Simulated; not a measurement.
# Cd4Sb4Ca2, r2SCAN: a self-consistent calculation at fixed positions

Program: an electronic-structure code (development build), plane waves with its own PAW datasets. The cell is strained, with displaced atoms. It was generated, and needn't be a real material.

## Input

Lengths are in Å, energies in eV and positions fractional. Keys for the starting density, mixing and convergence are left out.

```yaml
crystal:
  lattice:
    - [7.021086, 4.050834, -0.065559]
    - [-2.281105, 3.948198, -0.004536]
    - [2.320131, 3.96217, 7.615601]
  atoms:
    - { symbol: Cd, position: [0.362146, 0.674411, 0.619232] }
    - { symbol: Cd, position: [0.851679, 0.201132, 0.646449] }
    - { symbol: Cd, position: [0.14805, 0.774092, 0.376714] }
    - { symbol: Cd, position: [0.645771, 0.331693, 0.373724] }
    - { symbol: Sb, position: [0.062678, 0.375007, 0.227243] }
    - { symbol: Sb, position: [0.538891, 0.858461, 0.256946] }
    - { symbol: Sb, position: [0.449568, 0.110485, 0.760942] }
    - { symbol: Sb, position: [0.962722, 0.575581, 0.776077] }
    - { symbol: Ca, position: [0.010102, 0.965892, 0.001027] }
    - { symbol: Ca, position: [0.512962, 0.524174, 0.98052] }
kpoints:
  mp_grid: { grid: [3, 4, 3], shift: [0.5, 0.5, 0.5] }
magnetization:
  spin_polarized: false
scf:
  occupations: { method: gaussian, width: 0.014 }
  lower_state_search: "off"
hamiltonian:
  pseudopotentials: { kind: paw }
  xc: r2scan
basis:
  ecutwfc: 500
```

## Result

- Free energy: -62717.9686 eV per cell, -6271.7969 eV per atom (its zero depends on the PAW datasets)
- Energy extrapolated to zero smearing: -62717.9686 eV per cell
- Valence electrons: 160
- k-points at the start of the run: 18
- Spin: not polarised

Electrons near each atom are the smooth valence density's integral over a sphere (radii in Å: Cd 1.40, Sb 1.40, Ca 1.40). The spheres may overlap, only waves up to 11 Å⁻¹ are summed, and the values aren't ionic charges.

| Atom | Electrons |
|---|---|
| Cd 1 | 18.78 |
| Cd 2 | 18.71 |
| Cd 3 | 18.72 |
| Cd 4 | 18.75 |
| Sb 5 | 13.23 |
| Sb 6 | 13.29 |
| Sb 7 | 13.28 |
| Sb 8 | 13.28 |
| Ca 9 | 8.39 |
| Ca 10 | 8.36 |

Long-wave Fourier components of the smooth valence density, as its integral over the cell times exp(-iG·r), in electrons:

| h k l | d, Å | Re | Im |
|---|---|---|---|
| 0 0 1 | 7.650 | -29.1 | 2.12 |
| 1 0 0 | 7.211 | -1.46 | -2.25 |
| 1 0 1 | 7.115 | 2.80 | 1.80 |
| 0 1 0 | 4.372 | -10.4 | 2.20 |
| 0 1 1 | 4.367 | 10.3 | 0.11 |
| 1 0 -1 | 4.348 | 7.57 | 0.35 |
| 1 0 2 | 4.285 | -3.21 | -4.96 |
| 2 0 1 | 4.053 | -41.2 | 2.00 |
| 1 -1 0 | 3.975 | -41.9 | 3.87 |
| 1 1 1 | 3.973 | -35.0 | -0.96 |
| 0 0 2 | 3.825 | -31.4 | 4.97 |
| 2 0 0 | 3.605 | 31.4 | -2.91 |
| 2 0 2 | 3.557 | 33.9 | -0.55 |
| 1 1 0 | 3.540 | 31.8 | -3.48 |

This state isn't known to be the ground state.
